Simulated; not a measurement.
# RbAg2Sn2, r2SCAN: a self-consistent calculation at fixed positions

Program: an electronic-structure code (development build), plane waves with its own PAW datasets. The cell is a known structure type with other elements put in, at an estimated volume, with no exact symmetry. It was generated, and needn't be a real material.

## Input

Lengths are in Å, energies in eV and positions fractional. Keys for the starting density, mixing and convergence are left out.

```yaml
crystal:
  lattice:
    - [0.01680176, 4.95750225, -0.01852195]
    - [5.02195897, 0.01680176, -0.00081647]
    - [2.52034377, 2.50900552, -5.90307375]
  atoms:
    - { symbol: Rb, position: [0.002755, 0.992638, 0.014687] }
    - { symbol: Ag, position: [0.75223, 0.233465, 0.515195] }
    - { symbol: Ag, position: [0.260673, 0.738508, 0.509951] }
    - { symbol: Sn, position: [0.374191, 0.381783, 0.249771] }
    - { symbol: Sn, position: [0.632343, 0.627199, 0.746835] }
kpoints:
  mp_grid: { grid: [4, 4, 3], shift: [0.5, 0.5, 0.0] }
magnetization:
  spin_polarized: false
scf:
  occupations: { method: fermi_dirac }
  lower_state_search: "off"
hamiltonian:
  pseudopotentials: { kind: paw }
  xc: r2scan
basis:
  ecutwfc: 500
```

## Result

- Free energy: -30563.3997 eV per cell, -6112.6799 eV per atom (its zero depends on the PAW datasets)
- Energy extrapolated to zero smearing: -30563.3594 eV per cell
- Valence electrons: 75
- k-points at the start of the run: 24
- Spin: not polarised

Electrons near each atom are the smooth valence density's integral over a sphere (radii in Å: Rb 1.40, Ag 1.40, Sn 1.40). The spheres may overlap, only waves up to 11 Å⁻¹ are summed, and the values aren't ionic charges.

| Atom | Electrons |
|---|---|
| Rb 1 | 7.48 |
| Ag 2 | 18.00 |
| Ag 3 | 18.01 |
| Sn 4 | 12.18 |
| Sn 5 | 12.22 |

Long-wave Fourier components of the smooth valence density, as its integral over the cell times exp(-iG·r), in electrons:

| h k l | d, Å | Re | Im |
|---|---|---|---|
| 0 0 1 | 5.893 | -27.0 | 2.03 |
| 0 1 1 | 4.620 | -8.73 | -0.03 |
| 0 1 0 | 4.620 | -8.82 | 0.77 |
| 1 0 1 | 4.582 | -9.04 | -0.56 |
| 1 0 0 | 4.558 | -9.49 | 0.24 |
| 1 1 1 | 3.540 | -4.58 | -0.14 |
| 1 -1 0 | 3.516 | -4.41 | 3.42 |
| 0 1 2 | 3.095 | 16.0 | -0.66 |
| 0 1 -1 | 3.094 | 15.2 | 0.00 |
| 1 0 2 | 3.090 | 16.1 | -0.89 |
| 1 0 -1 | 3.068 | 17.5 | -0.01 |
| 1 1 2 | 3.042 | 29.4 | -3.46 |
| 1 1 0 | 3.027 | 29.4 | 1.34 |
| 1 -1 1 | 3.026 | 29.6 | -5.90 |

This state isn't known to be the ground state.
